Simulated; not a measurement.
# Bi4O12Co4, PBE +U: a self-consistent calculation at fixed positions

Program: an electronic-structure code (development build), plane waves with its own PAW datasets. The cell is a known structure type with other elements put in, at an estimated volume. It was generated, and needn't be a real material.

## Input

Lengths are in Å, energies in eV and positions fractional. Keys for the starting density, mixing and convergence are left out.

```yaml
crystal:
  lattice:
    - [2.68662857, 4.65337275, 0.0]
    - [-5.37325713, 9.30674549, 0.0]
    - [0.0, -3.10224884, 4.4626206]
  atoms:
    - { symbol: Bi, position: [0.0, 0.0, 0.0] }
    - { symbol: Bi, position: [0.0, 0.5, 0.0] }
    - { symbol: Bi, position: [0.5, 0.25, 0.5] }
    - { symbol: Bi, position: [0.5, 0.75, 0.5] }
    - { symbol: O, position: [0.4907, 0.2177, 0.8743] }
    - { symbol: O, position: [0.4907, 0.7177, 0.8743] }
    - { symbol: O, position: [0.9482, 0.24535, 0.8743] }
    - { symbol: O, position: [0.9482, 0.74535, 0.8743] }
    - { symbol: O, position: [0.4354, 0.4741, 0.8743] }
    - { symbol: O, position: [0.4354, 0.9741, 0.8743] }
    - { symbol: O, position: [0.4482, 0.4677, 0.3743] }
    - { symbol: O, position: [0.4482, 0.9677, 0.3743] }
    - { symbol: O, position: [0.9354, 0.49535, 0.3743] }
    - { symbol: O, position: [0.9354, 0.99535, 0.3743] }
    - { symbol: O, position: [0.9907, 0.2241, 0.3743] }
    - { symbol: O, position: [0.9907, 0.7241, 0.3743] }
    - { symbol: Co, position: [0.2222, 0.1111, 0.6666], spin: 3.0 }
    - { symbol: Co, position: [0.2222, 0.6111, 0.6666], spin: 3.0 }
    - { symbol: Co, position: [0.7222, 0.3611, 0.1666], spin: 3.0 }
    - { symbol: Co, position: [0.7222, 0.8611, 0.1666], spin: 3.0 }
kpoints:
  mp_grid: { grid: [4, 2, 4], shift: [0.0, 0.5, 0.5] }
magnetization:
  spin_polarized: true
scf:
  occupations: { method: fermi_dirac }
hamiltonian:
  pseudopotentials: { kind: paw }
  xc: pbe
  hubbard:
    projectors: all-electron-ortho-atomic
    sites: [{ species: Co, l: d, u_eff: 3.6 }]
basis:
  ecutwfc: 420
```

## Result

- Free energy: -76882.0539 eV per cell, -3844.1027 eV per atom (its zero depends on the PAW datasets)
- Energy extrapolated to zero smearing: -76882.0502 eV per cell
- Valence electrons: 200
- k-points at the start of the run: 16 (the crystal's symmetry wasn't imposed)
- Spin: collinear
- Total spin moment of the cell: about 0.0 μB

Electrons near each atom are the smooth valence density's integral over a sphere (radii in Å: Bi 1.40, O 0.95, Co 1.39). The spheres may overlap, only waves up to 11 Å⁻¹ are summed, and the values aren't ionic charges. The spin moments are the program's own, from other spheres that don't overlap.

| Atom | Electrons | Spin moment, μB |
|---|---|---|
| Bi 1 | 12.71 | 0.00 |
| Bi 2 | 12.71 | 0.00 |
| Bi 3 | 12.71 | 0.00 |
| Bi 4 | 12.71 | 0.00 |
| O 5 | 5.70 | -0.01 |
| O 6 | 5.70 | -0.01 |
| O 7 | 5.70 | -0.01 |
| O 8 | 5.70 | -0.01 |
| O 9 | 5.70 | -0.01 |
| O 10 | 5.70 | -0.01 |
| O 11 | 5.70 | -0.01 |
| O 12 | 5.70 | -0.01 |
| O 13 | 5.70 | -0.01 |
| O 14 | 5.70 | -0.01 |
| O 15 | 5.70 | -0.01 |
| O 16 | 5.70 | -0.01 |
| Co 17 | 17.81 | 0.05 |
| Co 18 | 17.81 | 0.05 |
| Co 19 | 17.81 | 0.05 |
| Co 20 | 17.81 | 0.05 |

Long-wave Fourier components of the smooth valence density, as the integral over the cell of the density times exp(-iG·r), in electrons:

| h k l | d, Å | Re | Im |
|---|---|---|---|
| 1 0 -1 | 3.821 | -28.7 | 30.7 |
| 0 2 -1 | 3.821 | -28.7 | 30.7 |
| 1 2 0 | 3.821 | -28.7 | -30.7 |
| 1 0 1 | 2.717 | 54.4 | 17.4 |
| 0 2 1 | 2.717 | 54.4 | 17.4 |
| 1 2 -2 | 2.717 | 54.4 | -17.4 |
| 1 -2 0 | 2.687 | 57.7 | 0.00 |
| 2 2 -1 | 2.687 | 57.7 | 0.00 |
| 1 4 -1 | 2.687 | 57.7 | 0.00 |
| 1 -2 1 | 2.302 | 7.05 | -6.93 |
| 1 -2 -1 | 2.302 | -7.05 | -6.93 |
| 2 2 -2 | 2.302 | 7.05 | 6.93 |
| 1 4 -2 | 2.302 | -7.05 | -6.93 |
| 2 2 0 | 2.302 | -7.05 | 6.93 |

This state isn't known to be the ground state.
